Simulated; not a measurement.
# Au2SrSi2, PBE: a self-consistent calculation at fixed positions

Program: an electronic-structure code (development build), plane waves with its own PAW datasets. The cell is strained, with displaced atoms. It was generated, and needn't be a real material.

## Input

Lengths are in Å, energies in eV and positions fractional. Keys for the starting density, mixing and convergence are left out.

```yaml
crystal:
  lattice:
    - [-0.02367, 4.447214, 0.022379]
    - [4.486099, -0.02367, 0.002793]
    - [2.227975, 2.185808, -5.076667]
  atoms:
    - { symbol: Au, position: [0.790785, 0.270621, 0.469426] }
    - { symbol: Au, position: [0.256987, 0.719336, 0.553876] }
    - { symbol: Sr, position: [0.996785, 0.036593, 0.993989] }
    - { symbol: Si, position: [0.396199, 0.430614, 0.223541] }
    - { symbol: Si, position: [0.618163, 0.556688, 0.725627] }
kpoints:
  mp_grid: { grid: [5, 5, 4], shift: [0.5, 0.0, 0.0] }
magnetization:
  spin_polarized: false
scf:
  occupations: { method: fermi_dirac }
  lower_state_search: "off"
hamiltonian:
  pseudopotentials: { kind: paw }
  xc: pbe
basis:
  ecutwfc: 420
```

## Result

- Free energy: -31115.8705 eV per cell, -6223.1741 eV per atom (its zero depends on the PAW datasets)
- Energy extrapolated to zero smearing: -31115.8427 eV per cell
- Valence electrons: 56
- k-points at the start of the run: 51
- Spin: not polarised

Electrons near each atom are the smooth valence density's integral over a sphere (radii in Å: Au 1.40, Sr 1.40, Si 1.40). The spheres may overlap, only waves up to 11 Å⁻¹ are summed, and the values aren't ionic charges.

| Atom | Electrons |
|---|---|
| Au 1 | 18.05 |
| Au 2 | 18.07 |
| Sr 3 | 8.10 |
| Si 4 | 3.28 |
| Si 5 | 3.87 |

Long-wave Fourier components of the smooth valence density, as its integral over the cell times exp(-iG·r), in electrons:

| h k l | d, Å | Re | Im |
|---|---|---|---|
| 0 0 1 | 5.089 | -23.2 | 2.55 |
| 0 1 0 | 4.107 | -2.29 | -1.75 |
| 0 1 1 | 4.103 | 1.58 | -1.40 |
| 1 0 0 | 4.090 | 6.19 | -0.20 |
| 1 0 1 | 4.060 | 8.13 | -0.94 |
| 1 -1 0 | 3.175 | -17.0 | 5.47 |
| 1 1 1 | 3.142 | -17.0 | 4.22 |
| 1 0 -1 | 2.711 | -2.75 | 0.35 |
| 0 1 -1 | 2.708 | 13.1 | -0.17 |
| 0 1 2 | 2.704 | 12.8 | -1.04 |
| 1 -1 -1 | 2.701 | 24.1 | -1.31 |
| 1 -1 1 | 2.686 | 23.5 | -3.89 |
| 1 0 2 | 2.684 | -3.34 | 3.24 |
| 1 1 0 | 2.683 | 24.6 | -3.27 |

This state isn't known to be the ground state.
